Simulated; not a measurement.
# Cr7, r2SCAN: a self-consistent calculation at fixed positions

Program: an electronic-structure code (development build), plane waves with its own PAW datasets. The system is an isolated atom, molecule or cluster in a periodic box.

## Input

Lengths are in Å, energies in eV and positions fractional. Keys for the starting density, mixing and convergence are left out.

```yaml
crystal:
  lattice:
    - [13.067151, 0.0, 0.0]
    - [0.0, 12.607933, 0.0]
    - [0.0, 0.0, 11.811156]
  atoms:
    - { symbol: Cr, position: [0.335343117, 0.454110483, 0.544307332] }
    - { symbol: Cr, position: [0.664656883, 0.591915278, 0.451405688] }
    - { symbol: Cr, position: [0.57088502, 0.65244271, 0.628996614] }
    - { symbol: Cr, position: [0.501825032, 0.528726881, 0.500419086] }
    - { symbol: Cr, position: [0.425285119, 0.398006755, 0.371003386] }
    - { symbol: Cr, position: [0.354628213, 0.569769737, 0.399569306] }
    - { symbol: Cr, position: [0.487802257, 0.34755729, 0.546719307] }
kpoints:
  mp_grid: { grid: [1, 1, 1], shift: [0.0, 0.0, 0.0] }
magnetization:
  spin_polarized: false
scf:
  occupations: { method: fermi_dirac }
  lower_state_search: "off"
hamiltonian:
  pseudopotentials: { kind: paw }
  xc: r2scan
basis:
  ecutwfc: 500
```

## Result

- Free energy: -23649.0208 eV per cell, -3378.4315 eV per atom (its zero depends on the PAW datasets)
- Energy extrapolated to zero smearing: -23648.7778 eV per cell
- Valence electrons: 98
- k-points at the start of the run: 1
- Spin: not polarised

Electrons near each atom are the smooth valence density's integral over a sphere (radii in Å: Cr 1.40). The spheres may overlap, only waves up to 11 Å⁻¹ are summed, and the values aren't ionic charges.

| Atom | Electrons |
|---|---|
| Cr 1 | 13.35 |
| Cr 2 | 12.94 |
| Cr 3 | 12.94 |
| Cr 4 | 13.75 |
| Cr 5 | 13.31 |
| Cr 6 | 13.33 |
| Cr 7 | 13.24 |

Long-wave Fourier components of the smooth valence density, as its integral over the cell times exp(-iG·r), in electrons:

| h k l | d, Å | Re | Im |
|---|---|---|---|
| 1 0 0 | 13.067 | -74.1 | -12.0 |
| 0 1 0 | 12.608 | -76.9 | 3.62 |
| 0 0 1 | 11.811 | -82.4 | -4.41 |
| 1 1 0 | 9.073 | 42.7 | 13.3 |
| 1 -1 0 | 9.073 | 71.0 | 12.4 |
| 1 0 1 | 8.762 | 54.1 | 10.7 |
| 1 0 -1 | 8.762 | 69.8 | 8.57 |
| 0 1 1 | 8.620 | 61.3 | 4.95 |
| 0 1 -1 | 8.620 | 69.3 | -8.61 |
| 1 1 1 | 7.195 | -25.8 | -18.1 |
| 1 1 -1 | 7.195 | -46.9 | -5.53 |
| 1 -1 1 | 7.195 | -59.5 | -9.91 |
| 1 -1 -1 | 7.195 | -60.1 | -7.54 |
| 2 0 0 | 6.534 | 25.6 | 14.3 |

This state isn't known to be the ground state.
